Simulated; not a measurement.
# Pb4Mg4Ba2, PBE: a self-consistent calculation at fixed positions

Program: an electronic-structure code (development build), plane waves with its own PAW datasets. The cell is a slab in vacuum. It was generated, and needn't be a real material.

## Input

Lengths are in Å, energies in eV and positions fractional. Keys for the starting density, mixing and convergence are left out.

```yaml
crystal:
  lattice:
    - [4.914975, 0.0, 0.0]
    - [0.178723, -4.986264, 0.0]
    - [0.0, 0.0, 24.402972]
  atoms:
    - { symbol: Pb, position: [0.551903, 0.114855, 0.391433] }
    - { symbol: Pb, position: [0.977485, 0.5061, 0.031076] }
    - { symbol: Mg, position: [0.071982, 0.137979, 0.458231] }
    - { symbol: Mg, position: [0.568709, 0.637936, 0.457545] }
    - { symbol: Mg, position: [0.523767, 0.078586, 0.277315] }
    - { symbol: Mg, position: [0.021767, 0.565401, 0.145933] }
    - { symbol: Ba, position: [0.492986, 0.034825, 0.091167] }
    - { symbol: Ba, position: [0.039021, 0.596225, 0.334218] }
    - { symbol: Pb, position: [0.004344, 0.058945, 0.212946] }
    - { symbol: Pb, position: [0.553363, 0.558088, 0.211235] }
kpoints:
  mp_grid: { grid: [4, 4, 1], shift: [0.5, 0.5, 0.0] }
magnetization:
  spin_polarized: false
scf:
  occupations: { method: fermi_dirac }
  lower_state_search: "off"
hamiltonian:
  pseudopotentials: { kind: paw }
  xc: pbe
basis:
  ecutwfc: 420
```

## Result

- Free energy: -67220.5587 eV per cell, -6722.0559 eV per atom (its zero depends on the PAW datasets)
- Energy extrapolated to zero smearing: -67220.4439 eV per cell
- Valence electrons: 116
- k-points at the start of the run: 8
- Spin: not polarised

Electrons near each atom are the smooth valence density's integral over a sphere (radii in Å: Pb 1.40, Mg 1.40, Ba 1.40). The spheres may overlap, only waves up to 11 Å⁻¹ are summed, and the values aren't ionic charges.

| Atom | Electrons |
|---|---|
| Pb 1 | 12.19 |
| Pb 2 | 11.99 |
| Mg 3 | 8.75 |
| Mg 4 | 8.75 |
| Mg 5 | 8.99 |
| Mg 6 | 9.02 |
| Ba 7 | 7.35 |
| Ba 8 | 7.37 |
| Pb 9 | 12.13 |
| Pb 10 | 12.14 |

Long-wave Fourier components of the smooth valence density, as its integral over the cell times exp(-iG·r), in electrons:

| h k l | d, Å | Re | Im |
|---|---|---|---|
| 0 0 1 | 24.403 | -2.13 | -74.9 |
| 0 0 2 | 12.201 | -4.36 | -0.89 |
| 0 0 3 | 8.134 | -10.2 | -16.3 |
| 0 0 4 | 6.101 | 10.3 | 18.3 |
| 0 1 0 | 4.986 | -2.14 | -5.21 |
| 1 0 0 | 4.912 | 0.91 | 6.40 |
| 0 1 1 | 4.885 | -18.6 | 2.74 |
| 0 1 -1 | 4.885 | -11.9 | 8.82 |
| 0 0 5 | 4.881 | 15.8 | -23.7 |
| 1 0 1 | 4.815 | 21.1 | 2.90 |
| 1 0 -1 | 4.815 | 12.2 | -4.16 |
| 0 1 2 | 4.616 | -0.90 | 11.8 |
| 0 1 -2 | 4.616 | -15.7 | -12.5 |
| 1 0 2 | 4.556 | 5.58 | -15.3 |

This state isn't known to be the ground state.
